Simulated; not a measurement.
# In4Zn2S8, r2SCAN: a self-consistent calculation at fixed positions

Program: an electronic-structure code (development build), plane waves with its own PAW datasets. The cell matches entry 1527302 of the Crystallography Open Database, at 1.039 times its volume per atom.

## Input

Lengths are in Å, energies in eV and positions fractional. Keys for the starting density, mixing and convergence are left out.

```yaml
crystal:
  lattice:
    - [3.89923, 0.0, 0.0]
    - [-1.949615, 3.376834, 0.0]
    - [0.0, 0.0, 24.995582]
  atoms:
    - { symbol: In, position: [0.3333, 0.6667, 0.094] }
    - { symbol: In, position: [0.6666, 0.3333, 0.594] }
    - { symbol: Zn, position: [0.0, 0.0, 0.406] }
    - { symbol: Zn, position: [0.0, 0.0, 0.906] }
    - { symbol: In, position: [0.6667, 0.3333, 0.25] }
    - { symbol: In, position: [0.3334, 0.6667, 0.75] }
    - { symbol: S, position: [0.6667, 0.3333, 0.438] }
    - { symbol: S, position: [0.3334, 0.6667, 0.938] }
    - { symbol: S, position: [0.0, 0.0, 0.0625] }
    - { symbol: S, position: [0.0, 0.0, 0.5625] }
    - { symbol: S, position: [0.3333, 0.6667, 0.194] }
    - { symbol: S, position: [0.6666, 0.3333, 0.694] }
    - { symbol: S, position: [0.0, 0.0, 0.306] }
    - { symbol: S, position: [0.0, 0.0, 0.806] }
kpoints:
  mp_grid: { grid: [5, 5, 1], shift: [0.0, 0.0, 0.5] }
magnetization:
  spin_polarized: false
scf:
  occupations: { method: fermi_dirac }
  lower_state_search: "off"
hamiltonian:
  pseudopotentials: { kind: paw }
  xc: r2scan
basis:
  ecutwfc: 500
```

## Result

- Free energy: -36354.9959 eV per cell, -2596.7854 eV per atom (its zero depends on the PAW datasets)
- Energy extrapolated to zero smearing: -36354.9787 eV per cell
- Valence electrons: 124
- k-points at the start of the run: 9
- Spin: not polarised

Electrons near each atom are the smooth valence density's integral over a sphere (radii in Å: In 1.40, Zn 1.40, S 1.32). The spheres may overlap, only waves up to 11 Å⁻¹ are summed, and the values aren't ionic charges.

| Atom | Electrons |
|---|---|
| In 1 | 11.63 |
| In 2 | 11.63 |
| Zn 3 | 11.20 |
| Zn 4 | 11.20 |
| In 5 | 11.34 |
| In 6 | 11.34 |
| S 7 | 5.32 |
| S 8 | 5.32 |
| S 9 | 5.49 |
| S 10 | 5.49 |
| S 11 | 5.39 |
| S 12 | 5.39 |
| S 13 | 5.32 |
| S 14 | 5.32 |

Long-wave Fourier components of the smooth valence density, as the integral over the cell of the density times exp(-iG·r), in electrons:

| h k l | d, Å | Re | Im |
|---|---|---|---|
| 0 0 2 | 12.498 | -7.73 | -1.24 |
| 0 0 4 | 6.249 | -5.50 | 0.06 |
| 0 0 6 | 4.166 | -56.7 | 0.19 |
| 0 1 0 | 3.377 | 7.73 | 0.00 |
| 1 0 0 | 3.377 | 7.71 | 0.00 |
| 1 -1 0 | 3.377 | 7.71 | 0.00 |
| 0 1 1 | 3.346 | -3.24 | 18.8 |
| 0 1 -1 | 3.346 | 3.24 | 18.8 |
| 1 0 1 | 3.346 | 3.24 | -18.8 |
| 1 0 -1 | 3.346 | -3.24 | -18.8 |
| 1 -1 1 | 3.346 | -3.24 | 18.8 |
| 1 -1 -1 | 3.346 | 3.24 | 18.8 |
| 0 1 2 | 3.260 | 11.4 | 22.9 |
| 0 1 -2 | 3.260 | 11.4 | -22.9 |

This state isn't known to be the ground state.
